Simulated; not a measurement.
# P2Br4, r2SCAN: a self-consistent calculation at fixed positions

Program: an electronic-structure code (development build), plane waves with its own PAW datasets. The cell is a known structure type with other elements put in, then strained and with its atoms displaced. It was generated, and needn't be a real material.

## Input

Lengths are in Å, energies in eV and positions fractional. Keys for the starting density, mixing and convergence are left out.

```yaml
crystal:
  lattice:
    - [4.266893, -0.008681, -0.076215]
    - [0.949722, 6.385137, -0.176144]
    - [1.833083, 0.659084, 6.550501]
  atoms:
    - { symbol: P, position: [0.677952, 0.162973, 0.953252] }
    - { symbol: P, position: [0.359128, 0.871003, 0.056173] }
    - { symbol: Br, position: [0.454429, 0.253247, 0.63244] }
    - { symbol: Br, position: [0.477532, 0.762268, 0.330954] }
    - { symbol: Br, position: [0.152056, 0.316039, 0.245483] }
    - { symbol: Br, position: [0.824813, 0.686285, 0.79626] }
kpoints:
  mp_grid: { grid: [5, 3, 3], shift: [0.5, 0.0, 0.0] }
magnetization:
  spin_polarized: false
scf:
  occupations: { method: fermi_dirac }
  lower_state_search: "off"
hamiltonian:
  pseudopotentials: { kind: paw }
  xc: r2scan
basis:
  ecutwfc: 500
```

## Result

- Free energy: -12689.9887 eV per cell, -2114.9981 eV per atom (its zero depends on the PAW datasets)
- Energy extrapolated to zero smearing: -12689.9883 eV per cell
- Valence electrons: 38
- k-points at the start of the run: 23
- Spin: not polarised

Electrons near each atom are the smooth valence density's integral over a sphere (radii in Å: P 1.39, Br 1.40). The spheres may overlap, only waves up to 11 Å⁻¹ are summed, and the values aren't ionic charges.

| Atom | Electrons |
|---|---|
| P 1 | 3.90 |
| P 2 | 4.44 |
| Br 3 | 5.93 |
| Br 4 | 6.21 |
| Br 5 | 5.93 |
| Br 6 | 5.98 |

Long-wave Fourier components of the smooth valence density, as its integral over the cell times exp(-iG·r), in electrons:

| h k l | d, Å | Re | Im |
|---|---|---|---|
| 0 0 1 | 6.597 | 2.50 | -1.18 |
| 0 1 0 | 6.371 | 0.40 | -0.50 |
| 0 1 1 | 4.766 | 3.34 | 1.18 |
| 0 1 -1 | 4.419 | 2.05 | 2.15 |
| 1 0 0 | 4.100 | -6.72 | -1.19 |
| 1 0 1 | 3.928 | -5.19 | 2.55 |
| 1 1 0 | 3.658 | -6.85 | -0.97 |
| 1 1 1 | 3.617 | -7.51 | -1.51 |
| 0 0 2 | 3.298 | -5.06 | 0.91 |
| 1 -1 0 | 3.270 | 0.28 | 0.34 |
| 0 2 0 | 3.185 | -11.3 | 0.93 |
| 1 0 -1 | 3.160 | 8.07 | 1.52 |
| 1 -1 1 | 3.124 | 6.41 | 1.65 |
| 0 1 2 | 3.023 | -1.71 | -1.67 |

This state isn't known to be the ground state.
